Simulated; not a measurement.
# S8Rh3, PBE: a self-consistent calculation at fixed positions

Program: an electronic-structure code (development build), plane waves with its own PAW datasets. The cell is a known structure type with other elements put in, then strained and with its atoms displaced. It was generated, and needn't be a real material.

## Input

Lengths are in Å, energies in eV and positions fractional. Keys for the starting density, mixing and convergence are left out.

```yaml
crystal:
  lattice:
    - [3.925659, 2.278416, 3.151252]
    - [-3.972331, 2.373489, 3.140922]
    - [0.059, -4.731341, 3.203737]
  atoms:
    - { symbol: S, position: [0.886582, 0.159312, 0.602387] }
    - { symbol: S, position: [0.593134, 0.902895, 0.088368] }
    - { symbol: S, position: [0.091, 0.614046, 0.883642] }
    - { symbol: S, position: [0.112985, 0.844056, 0.333641] }
    - { symbol: S, position: [0.447953, 0.127903, 0.86504] }
    - { symbol: S, position: [0.86718, 0.366251, 0.096274] }
    - { symbol: Rh, position: [0.527878, 0.515046, 0.02172] }
    - { symbol: Rh, position: [0.022951, 0.499374, 0.486574] }
    - { symbol: Rh, position: [0.521218, 0.97953, 0.516491] }
    - { symbol: S, position: [0.428931, 0.389536, 0.384206] }
    - { symbol: S, position: [0.656908, 0.663455, 0.632852] }
kpoints:
  mp_grid: { grid: [3, 3, 3], shift: [0.5, 0.0, 0.0] }
magnetization:
  spin_polarized: false
scf:
  occupations: { method: fermi_dirac }
  lower_state_search: "off"
hamiltonian:
  pseudopotentials: { kind: paw }
  xc: pbe
basis:
  ecutwfc: 420
```

## Result

- Free energy: -26425.2747 eV per cell, -2402.2977 eV per atom (its zero depends on the PAW datasets)
- Energy extrapolated to zero smearing: -26425.2133 eV per cell
- Valence electrons: 99
- k-points at the start of the run: 14
- Spin: not polarised

Electrons near each atom are the smooth valence density's integral over a sphere (radii in Å: S 1.32, Rh 1.40). The spheres may overlap, only waves up to 11 Å⁻¹ are summed, and the values aren't ionic charges.

| Atom | Electrons |
|---|---|
| S 1 | 5.50 |
| S 2 | 5.70 |
| S 3 | 5.33 |
| S 4 | 5.32 |
| S 5 | 5.79 |
| S 6 | 5.56 |
| Rh 7 | 16.85 |
| Rh 8 | 16.80 |
| Rh 9 | 16.89 |
| S 10 | 5.45 |
| S 11 | 5.71 |

Long-wave Fourier components of the smooth valence density, as its integral over the cell times exp(-iG·r), in electrons:

| h k l | d, Å | Re | Im |
|---|---|---|---|
| 0 0 1 | 5.708 | -13.0 | -1.09 |
| 0 1 0 | 5.587 | -15.0 | 3.09 |
| 1 0 0 | 5.525 | -15.1 | 6.20 |
| 0 1 -1 | 4.084 | -12.3 | -4.17 |
| 1 0 -1 | 3.999 | -10.9 | 3.50 |
| 1 -1 0 | 3.948 | -16.1 | 3.05 |
| 1 0 1 | 3.941 | -14.8 | 1.49 |
| 1 1 0 | 3.909 | -13.4 | -0.16 |
| 0 1 1 | 3.908 | -10.9 | 3.69 |
| 1 1 -1 | 3.289 | 25.2 | 1.30 |
| 1 -1 1 | 3.279 | 22.3 | -7.79 |
| 1 -1 -1 | 3.216 | 25.0 | -3.61 |
| 1 1 1 | 3.165 | 24.9 | -9.08 |
| 0 0 2 | 2.854 | 31.3 | -3.01 |

This state isn't known to be the ground state.
